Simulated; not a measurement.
# Sc4Si4, PBEsol: a self-consistent calculation at fixed positions

Program: an electronic-structure code (development build), plane waves with its own PAW datasets. The cell is a known structure type with other elements put in, at an estimated volume. It was generated, and needn't be a real material.

## Input

Lengths are in Å, energies in eV and positions fractional. Keys for the starting density, mixing and convergence are left out.

```yaml
crystal:
  lattice:
    - [5.021139, 0.0, 0.0]
    - [0.0, 5.021139, 0.0]
    - [0.0, 0.0, 5.021139]
  atoms:
    - { symbol: Sc, position: [0.136, 0.136, 0.136] }
    - { symbol: Sc, position: [0.364, 0.864, 0.636] }
    - { symbol: Sc, position: [0.636, 0.364, 0.864] }
    - { symbol: Sc, position: [0.864, 0.636, 0.364] }
    - { symbol: Si, position: [0.846, 0.846, 0.846] }
    - { symbol: Si, position: [0.654, 0.154, 0.346] }
    - { symbol: Si, position: [0.346, 0.654, 0.154] }
    - { symbol: Si, position: [0.154, 0.346, 0.654] }
kpoints:
  mp_grid: { grid: [4, 4, 4], shift: [0.0, 0.0, 0.0] }
magnetization:
  spin_polarized: false
scf:
  occupations: { method: fermi_dirac }
  lower_state_search: "off"
hamiltonian:
  pseudopotentials: { kind: paw }
  xc: pbesol
basis:
  ecutwfc: 420
```

## Result

- Free energy: -10933.7048 eV per cell, -1366.7131 eV per atom (its zero depends on the PAW datasets)
- Energy extrapolated to zero smearing: -10933.5667 eV per cell
- Valence electrons: 60
- k-points at the start of the run: 11
- Spin: not polarised

Electrons near each atom are the smooth valence density's integral over a sphere (radii in Å: Sc 1.40, Si 1.40). The spheres may overlap, only waves up to 11 Å⁻¹ are summed, and the values aren't ionic charges.

| Atom | Electrons |
|---|---|
| Sc 1 | 9.99 |
| Sc 2 | 9.99 |
| Sc 3 | 9.99 |
| Sc 4 | 9.99 |
| Si 5 | 3.51 |
| Si 6 | 3.51 |
| Si 7 | 3.51 |
| Si 8 | 3.51 |

Long-wave Fourier components of the smooth valence density, as its integral over the cell times exp(-iG·r), in electrons:

| h k l | d, Å | Re | Im |
|---|---|---|---|
| 0 1 1 | 3.550 | 0.00 | -11.3 |
| 0 1 -1 | 3.550 | 0.00 | -11.3 |
| 1 0 1 | 3.550 | 0.00 | -11.3 |
| 1 0 -1 | 3.550 | 0.00 | 11.3 |
| 1 1 0 | 3.550 | 0.00 | -11.3 |
| 1 -1 0 | 3.550 | 0.00 | -11.3 |
| 1 1 1 | 2.899 | 7.87 | 8.30 |
| 1 1 -1 | 2.899 | 7.87 | -8.30 |
| 1 -1 1 | 2.899 | 7.87 | -8.30 |
| 1 -1 -1 | 2.899 | 7.87 | 8.30 |
| 0 0 2 | 2.511 | -3.77 | 0.00 |
| 0 2 0 | 2.511 | -3.77 | 0.00 |
| 2 0 0 | 2.511 | -3.77 | 0.00 |
| 0 1 2 | 2.245 | 0.00 | -11.8 |

This state isn't known to be the ground state.
